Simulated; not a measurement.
# FeF3, r2SCAN +U: a self-consistent calculation at fixed positions

Program: an electronic-structure code (development build), plane waves with its own PAW datasets. The cell is a known structure type with other elements put in, at an estimated volume. It was generated, and needn't be a real material.

## Input

Lengths are in Å, energies in eV and positions fractional. Keys for the starting density, mixing and convergence are left out.

```yaml
crystal:
  lattice:
    - [3.84473467, 0.0, 0.0]
    - [0.0, 3.84473467, 0.0]
    - [0.0, 0.0, 3.84473467]
  atoms:
    - { symbol: Fe, position: [0.0, 0.0, 0.0], spin: 5.0 }
    - { symbol: F, position: [0.5, 0.0, 0.0] }
    - { symbol: F, position: [0.0, 0.5, 0.0] }
    - { symbol: F, position: [0.0, 0.0, 0.5] }
kpoints:
  mp_grid: { grid: [5, 5, 5], shift: [0.5, 0.5, 0.5] }
magnetization:
  spin_polarized: true
scf:
  occupations: { method: gaussian, width: 0.0107 }
hamiltonian:
  pseudopotentials: { kind: paw }
  xc: r2scan
  hubbard:
    projectors: all-electron-ortho-atomic
    sites: [{ species: Fe, l: d, u_eff: 5.5 }]
basis:
  ecutwfc: 500
```

## Result

- Free energy: -6915.1826 eV per cell, -1728.7957 eV per atom (its zero depends on the PAW datasets)
- Energy extrapolated to zero smearing: -6915.1826 eV per cell
- Valence electrons: 37
- k-points at the start of the run: 10
- Spin: collinear
- Total spin moment of the cell: about 5.0 μB

Electrons near each atom are the smooth valence density's integral over a sphere (radii in Å: Fe 1.40, F 0.96). The spheres may overlap, only waves up to 11 Å⁻¹ are summed, and the values aren't ionic charges. The spin moments are the program's own, from other spheres that don't overlap.

| Atom | Electrons | Spin moment, μB |
|---|---|---|
| Fe 1 | 15.88 | 4.21 |
| F 2 | 6.80 | 0.13 |
| F 3 | 6.80 | 0.13 |
| F 4 | 6.80 | 0.13 |

Eigenvalues of the Hubbard occupation matrices (spin up; spin down):

- Fe 1 3d: 0.99 0.99 0.99 0.99 0.99; 0.06 0.06 0.06 0.15 0.15

Long-wave Fourier components of the smooth valence density, as its integral over the cell times exp(-iG·r), in electrons:

| h k l | d, Å | Re | Im |
|---|---|---|---|
| 0 0 1 | 3.845 | 18.3 | 0.00 |
| 0 1 0 | 3.845 | 18.3 | 0.00 |
| 1 0 0 | 3.845 | 18.3 | 0.00 |
| 0 1 1 | 2.719 | 5.15 | 0.00 |
| 0 1 -1 | 2.719 | 5.15 | 0.00 |
| 1 0 1 | 2.719 | 5.15 | 0.00 |
| 1 0 -1 | 2.719 | 5.15 | 0.00 |
| 1 1 0 | 2.719 | 5.15 | 0.00 |
| 1 -1 0 | 2.719 | 5.15 | 0.00 |
| 1 1 1 | 2.220 | -4.30 | 0.00 |
| 1 1 -1 | 2.220 | -4.30 | 0.00 |
| 1 -1 1 | 2.220 | -4.30 | 0.00 |
| 1 -1 -1 | 2.220 | -4.30 | 0.00 |
| 0 0 2 | 1.922 | 19.6 | 0.00 |

This state isn't known to be the ground state.
